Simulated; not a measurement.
# Ho2H6, a composed functional: a self-consistent calculation at fixed positions

Program: an electronic-structure code (development build), plane waves with its own PAW datasets. The cell is a known structure type with other elements put in, at an estimated volume. It was generated, and needn't be a real material.

## Input

Lengths are in Å, energies in eV and positions fractional. Keys for the starting density, mixing and convergence are left out.

```yaml
crystal:
  lattice:
    - [4.141706, 0.0, 0.0]
    - [0.0, 4.141706, 0.0]
    - [0.0, 0.0, 4.141706]
  atoms:
    - { symbol: Ho, position: [0.0, 0.0, 0.0] }
    - { symbol: Ho, position: [0.5, 0.5, 0.5] }
    - { symbol: H, position: [0.25, 0.0, 0.5] }
    - { symbol: H, position: [0.5, 0.75, 0.0] }
    - { symbol: H, position: [0.75, 0.0, 0.5] }
    - { symbol: H, position: [0.5, 0.25, 0.0] }
    - { symbol: H, position: [0.0, 0.5, 0.75] }
    - { symbol: H, position: [0.0, 0.5, 0.25] }
kpoints:
  mp_grid: { grid: [4, 4, 4], shift: [0.0, 0.0, 0.0] }
magnetization:
  spin_polarized: false
scf:
  occupations: { method: fermi_dirac }
  lower_state_search: "off"
hamiltonian:
  pseudopotentials: { kind: paw }
  xc: { exchange: { b88: 0.18, rpw86: 0.82 }, correlation: vwn5 }
basis:
  ecutwfc: 420
```

## Result

- Free energy: -23014.8190 eV per cell, -2876.8524 eV per atom (its zero depends on the PAW datasets)
- Energy extrapolated to zero smearing: -23014.4803 eV per cell
- Valence electrons: 48
- k-points at the start of the run: 10
- Spin: not polarised

Electrons near each atom are the smooth valence density's integral over a sphere (radii in Å: Ho 1.40, H 0.66). The spheres may overlap, only waves up to 11 Å⁻¹ are summed, and the values aren't ionic charges.

| Atom | Electrons |
|---|---|
| Ho 1 | 18.89 |
| Ho 2 | 18.89 |
| H 3 | 0.71 |
| H 4 | 0.71 |
| H 5 | 0.71 |
| H 6 | 0.71 |
| H 7 | 0.71 |
| H 8 | 0.71 |

Long-wave Fourier components of the smooth valence density, as the integral over the cell of the density times exp(-iG·r), in electrons:

| h k l | d, Å | Re | Im |
|---|---|---|---|
| 0 1 1 | 2.929 | 25.1 | 0.00 |
| 0 1 -1 | 2.929 | 25.1 | 0.00 |
| 1 0 1 | 2.929 | 25.1 | 0.00 |
| 1 0 -1 | 2.929 | 25.1 | 0.00 |
| 1 1 0 | 2.929 | 25.1 | 0.00 |
| 1 -1 0 | 2.929 | 25.1 | 0.00 |
| 0 0 2 | 2.071 | 20.7 | 0.00 |
| 0 2 0 | 2.071 | 20.7 | 0.00 |
| 2 0 0 | 2.071 | 20.7 | 0.00 |
| 0 1 2 | 1.852 | 1.83 | 0.00 |
| 0 1 -2 | 1.852 | 1.83 | 0.00 |
| 0 2 1 | 1.852 | -1.83 | 0.00 |
| 0 2 -1 | 1.852 | -1.83 | 0.00 |
| 1 0 2 | 1.852 | -1.83 | 0.00 |

This state isn't known to be the ground state. Spin polarisation was switched off, and a magnetic state may lie much lower.
